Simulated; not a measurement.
# Li3LaBi2, PBE: a self-consistent calculation at fixed positions

Program: an electronic-structure code (development build), plane waves with its own PAW datasets. The cell matches entry 2020120 of the Crystallography Open Database, at 0.977 times its volume per atom.

## Input

Lengths are in Å, energies in eV and positions fractional. Keys for the starting density, mixing and convergence are left out.

```yaml
crystal:
  lattice:
    - [4.664206, 0.0, 0.0]
    - [-2.332103, 4.039325, 0.0]
    - [0.0, 0.0, 7.484061]
  atoms:
    - { symbol: Li, position: [0.3333, 0.6667, 0.646] }
    - { symbol: Li, position: [0.6667, 0.3333, 0.354] }
    - { symbol: Li, position: [0.0, 0.0, 0.5] }
    - { symbol: La, position: [0.0, 0.0, 0.0] }
    - { symbol: Bi, position: [0.3333, 0.6667, 0.25575] }
    - { symbol: Bi, position: [0.6667, 0.3333, 0.74425] }
kpoints:
  mp_grid: { grid: [5, 5, 3], shift: [0.0, 0.0, 0.0] }
magnetization:
  spin_polarized: false
scf:
  occupations: { method: fermi_dirac }
  lower_state_search: "off"
hamiltonian:
  pseudopotentials: { kind: paw }
  xc: pbe
basis:
  ecutwfc: 420
```

## Result

- Free energy: -31661.7074 eV per cell, -5276.9512 eV per atom (its zero depends on the PAW datasets)
- Energy extrapolated to zero smearing: -31661.6989 eV per cell
- Valence electrons: 50
- k-points at the start of the run: 24
- Spin: not polarised

Electrons near each atom are the smooth valence density's integral over a sphere (radii in Å: Li 1.40, La 1.40, Bi 1.40). The spheres may overlap, only waves up to 11 Å⁻¹ are summed, and the values aren't ionic charges.

| Atom | Electrons |
|---|---|
| Li 1 | 2.77 |
| Li 2 | 2.77 |
| Li 3 | 2.52 |
| La 4 | 8.19 |
| Bi 5 | 13.04 |
| Bi 6 | 13.04 |

Long-wave Fourier components of the smooth valence density, as its integral over the cell times exp(-iG·r), in electrons:

| h k l | d, Å | Re | Im |
|---|---|---|---|
| 0 0 1 | 7.484 | 2.17 | 0.00 |
| 0 1 0 | 4.039 | -4.45 | 0.00 |
| 1 0 0 | 4.039 | -4.45 | 0.00 |
| 1 -1 0 | 4.039 | -4.46 | 0.00 |
| 0 0 2 | 3.742 | -13.1 | 0.00 |
| 0 1 1 | 3.555 | 18.1 | 0.00 |
| 0 1 -1 | 3.555 | -8.74 | 0.00 |
| 1 0 1 | 3.555 | -8.74 | 0.00 |
| 1 0 -1 | 3.555 | 18.1 | 0.00 |
| 1 -1 1 | 3.555 | 18.1 | 0.00 |
| 1 -1 -1 | 3.555 | -8.74 | 0.00 |
| 0 1 2 | 2.745 | 14.8 | 0.00 |
| 0 1 -2 | 2.745 | 10.6 | 0.00 |
| 1 0 2 | 2.745 | 10.6 | 0.00 |

This state isn't known to be the ground state.
